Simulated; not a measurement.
# P2S2C2, HSE06: a self-consistent calculation at fixed positions

Program: an electronic-structure code (development build), plane waves with its own PAW datasets. The cell is a known structure type with other elements put in, then strained and with its atoms displaced. It was generated, and needn't be a real material.

## Input

Lengths are in Å, energies in eV and positions fractional. Keys for the starting density, mixing and convergence are left out.

```yaml
crystal:
  lattice:
    - [3.616115, 0.084952, 0.124975]
    - [0.084952, 3.42649, -0.0016]
    - [0.221901, -0.002842, 6.0613]
  atoms:
    - { symbol: P, position: [0.761201, 0.221694, 0.003087] }
    - { symbol: P, position: [0.275461, 0.764777, 0.009568] }
    - { symbol: S, position: [0.232621, 0.248111, 0.652478] }
    - { symbol: S, position: [0.771423, 0.758552, 0.352976] }
    - { symbol: C, position: [0.270631, 0.243626, 0.225352] }
    - { symbol: C, position: [0.780191, 0.766951, 0.763899] }
kpoints:
  mp_grid: { grid: [4, 4, 2], shift: [0, 0, 0] }
magnetization:
  spin_polarized: false
scf:
  occupations: { method: fermi_dirac }
hamiltonian:
  pseudopotentials: { kind: paw }
  xc: hse06
basis:
  ecutwfc: 420
```

## Result

The hybrid ran on the mesh above. Its free energy and density were then corrected to a 5×5×3 mesh, by adding the change that a PBE run showed between the two meshes.

- Free energy: -3805.1512 eV per cell, -634.1919 eV per atom (its zero depends on the PAW datasets)
- Valence electrons: 30
- k-points at the start of the run: 20
- Spin: not polarised

Electrons near each atom are the smooth valence density's integral over a sphere (radii in Å: P 1.39, S 1.32, C 1.06). The spheres may overlap, only waves up to 11 Å⁻¹ are summed, and the values aren't ionic charges.

| Atom | Electrons |
|---|---|
| P 1 | 4.86 |
| P 2 | 4.84 |
| S 3 | 5.08 |
| S 4 | 5.09 |
| C 5 | 3.40 |
| C 6 | 3.31 |

Long-wave Fourier components of the smooth valence density, as its integral over the cell times exp(-iG·r), in electrons:

| h k l | d, Å | Re | Im |
|---|---|---|---|
| 0 0 1 | 6.050 | 2.64 | -0.19 |
| 1 0 0 | 3.606 | 0.74 | -0.03 |
| 0 1 0 | 3.424 | 1.15 | -0.03 |
| 1 0 1 | 3.199 | -0.74 | 0.48 |
| 0 0 2 | 3.025 | -2.49 | -0.47 |
| 1 0 -1 | 3.005 | -0.23 | -0.83 |
| 0 1 -1 | 2.984 | 0.59 | -0.24 |
| 0 1 1 | 2.975 | 0.21 | -0.16 |
| 1 1 0 | 2.545 | -4.88 | 0.63 |
| 1 -1 0 | 2.425 | 4.74 | -0.11 |
| 1 0 2 | 2.403 | -3.95 | 0.26 |
| 1 1 1 | 2.387 | 2.97 | -0.15 |
| 1 1 -1 | 2.307 | 2.51 | -0.06 |
| 1 -1 1 | 2.291 | -2.83 | 0.22 |

This state isn't known to be the ground state.
